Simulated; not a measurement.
# F6KTl2Mo, r2SCAN: a self-consistent calculation at fixed positions

Program: an electronic-structure code (development build), plane waves with its own PAW datasets. The cell is strained, with displaced atoms. It was generated, and needn't be a real material.

## Input

Lengths are in Å, energies in eV and positions fractional. Keys for the starting density, mixing and convergence are left out.

```yaml
crystal:
  lattice:
    - [0.038201, 4.500423, 4.560943]
    - [4.624741, -0.034841, 4.633985]
    - [4.617765, 4.566489, -0.027865]
  atoms:
    - { symbol: F, position: [0.763296, 0.238993, 0.222656] }
    - { symbol: F, position: [0.204822, 0.770637, 0.230852] }
    - { symbol: F, position: [0.224572, 0.774289, 0.769988] }
    - { symbol: F, position: [0.768288, 0.221362, 0.781286] }
    - { symbol: F, position: [0.205854, 0.24177, 0.776102] }
    - { symbol: F, position: [0.769431, 0.771933, 0.237085] }
    - { symbol: K, position: [0.492943, 0.506547, 0.504134] }
    - { symbol: Tl, position: [0.245422, 0.251639, 0.241748] }
    - { symbol: Tl, position: [0.755642, 0.748446, 0.768261] }
    - { symbol: Mo, position: [0.024571, 0.990622, 0.993935] }
kpoints:
  mp_grid: { grid: [4, 4, 4], shift: [0.5, 0.5, 0.5] }
magnetization:
  spin_polarized: false
scf:
  occupations: { method: fermi_dirac, width: 0.1126 }
  lower_state_search: "off"
hamiltonian:
  pseudopotentials: { kind: paw }
  xc: r2scan
basis:
  ecutwfc: 500
```

## Result

- Free energy: -34290.4067 eV per cell, -3429.0407 eV per atom (its zero depends on the PAW datasets)
- Energy extrapolated to zero smearing: -34290.1831 eV per cell
- Valence electrons: 91
- k-points at the start of the run: 32
- Spin: not polarised

Electrons near each atom are the smooth valence density's integral over a sphere (radii in Å: F 0.96, K 1.40, Tl 1.40, Mo 1.40). The spheres may overlap, only waves up to 11 Å⁻¹ are summed, and the values aren't ionic charges.

| Atom | Electrons |
|---|---|
| F 1 | 6.69 |
| F 2 | 6.76 |
| F 3 | 6.73 |
| F 4 | 6.70 |
| F 5 | 6.73 |
| F 6 | 6.70 |
| K 7 | 7.92 |
| Tl 8 | 11.06 |
| Tl 9 | 11.07 |
| Mo 10 | 12.72 |

Long-wave Fourier components of the smooth valence density, as its integral over the cell times exp(-iG·r), in electrons:

| h k l | d, Å | Re | Im |
|---|---|---|---|
| 0 1 0 | 5.341 | 8.42 | 0.84 |
| 0 0 1 | 5.331 | 11.2 | 0.45 |
| 1 1 1 | 5.287 | 8.43 | -0.15 |
| 1 0 0 | 5.229 | 11.1 | -1.38 |
| 1 1 0 | 4.610 | 11.3 | 0.03 |
| 0 1 1 | 4.602 | 11.2 | 0.14 |
| 1 0 1 | 4.550 | 11.8 | 0.27 |
| 0 1 -1 | 3.275 | 18.1 | -0.88 |
| 1 2 1 | 3.273 | 17.8 | 1.06 |
| 1 1 2 | 3.247 | 18.0 | -2.78 |
| 1 0 -1 | 3.241 | 17.7 | -0.81 |
| 1 -1 0 | 3.224 | 17.6 | -1.46 |
| 2 1 1 | 3.203 | 18.2 | -3.86 |
| 1 2 0 | 2.799 | 0.39 | 0.02 |

This state isn't known to be the ground state.
